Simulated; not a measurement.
# Au2Li4Sb2, r2SCAN: a self-consistent calculation at fixed positions

Program: an electronic-structure code (development build), plane waves with its own PAW datasets. The cell is a crystal's, with a point defect. It was generated, and needn't be a real material.

## Input

Lengths are in Å, energies in eV and positions fractional. Keys for the starting density, mixing and convergence are left out.

```yaml
crystal:
  lattice:
    - [-3.156323, 0.013236, 3.166302]
    - [3.135469, 0.061989, 3.145448]
    - [0.048753, 6.392196, 0.075226]
  atoms:
    - { symbol: Au, position: [0.03762, 0.499708, 0.734183] }
    - { symbol: Au, position: [0.506962, 0.99797, 0.23919] }
    - { symbol: Li, position: [0.001336, 0.089132, 0.492003] }
    - { symbol: Li, position: [0.524368, 0.533102, 0.06443] }
    - { symbol: Sb, position: [0.958574, 0.973282, 0.994677] }
    - { symbol: Li, position: [0.555216, 0.4832, 0.48171] }
    - { symbol: Sb, position: [0.036638, 0.505757, 0.262453] }
    - { symbol: Li, position: [0.436494, 0.959139, 0.756405] }
kpoints:
  mp_grid: { grid: [4, 4, 3], shift: [0.0, 0.5, 0.5] }
magnetization:
  spin_polarized: false
scf:
  occupations: { method: methfessel_paxton, width: 0.0145 }
  lower_state_search: "off"
hamiltonian:
  pseudopotentials: { kind: paw }
  xc: r2scan
basis:
  ecutwfc: 500
```

## Result

- Free energy: -40146.5832 eV per cell, -5018.3229 eV per atom (its zero depends on the PAW datasets)
- Energy extrapolated to zero smearing: -40146.5832 eV per cell
- Valence electrons: 80
- k-points at the start of the run: 24
- Spin: not polarised

Electrons near each atom are the smooth valence density's integral over a sphere (radii in Å: Au 1.40, Li 1.40, Sb 1.40). The spheres may overlap, only waves up to 11 Å⁻¹ are summed, and the values aren't ionic charges.

| Atom | Electrons |
|---|---|
| Au 1 | 17.95 |
| Au 2 | 18.07 |
| Li 3 | 3.16 |
| Li 4 | 3.24 |
| Sb 5 | 13.39 |
| Li 6 | 3.02 |
| Sb 7 | 13.36 |
| Li 8 | 2.77 |

Long-wave Fourier components of the smooth valence density, as the integral over the cell of the density times exp(-iG·r), in electrons:

| h k l | d, Å | Re | Im |
|---|---|---|---|
| 0 0 1 | 6.390 | 8.75 | -11.5 |
| 1 0 0 | 4.471 | 17.6 | -2.35 |
| 0 1 0 | 4.440 | -0.62 | 2.05 |
| 0 1 1 | 3.694 | 11.9 | -10.2 |
| 1 0 1 | 3.673 | 7.23 | 19.0 |
| 1 0 -1 | 3.653 | 2.42 | -13.4 |
| 0 1 -1 | 3.600 | 11.5 | 16.9 |
| 0 0 2 | 3.195 | -21.1 | -2.58 |
| 1 1 0 | 3.155 | -21.0 | 6.14 |
| 1 -1 0 | 3.146 | -20.6 | 6.24 |
| 1 1 1 | 2.856 | 7.53 | 10.4 |
| 1 -1 -1 | 2.840 | 7.95 | -5.84 |
| 1 -1 1 | 2.805 | 7.68 | 6.44 |
| 1 1 -1 | 2.803 | 6.21 | -2.47 |

This state isn't known to be the ground state.
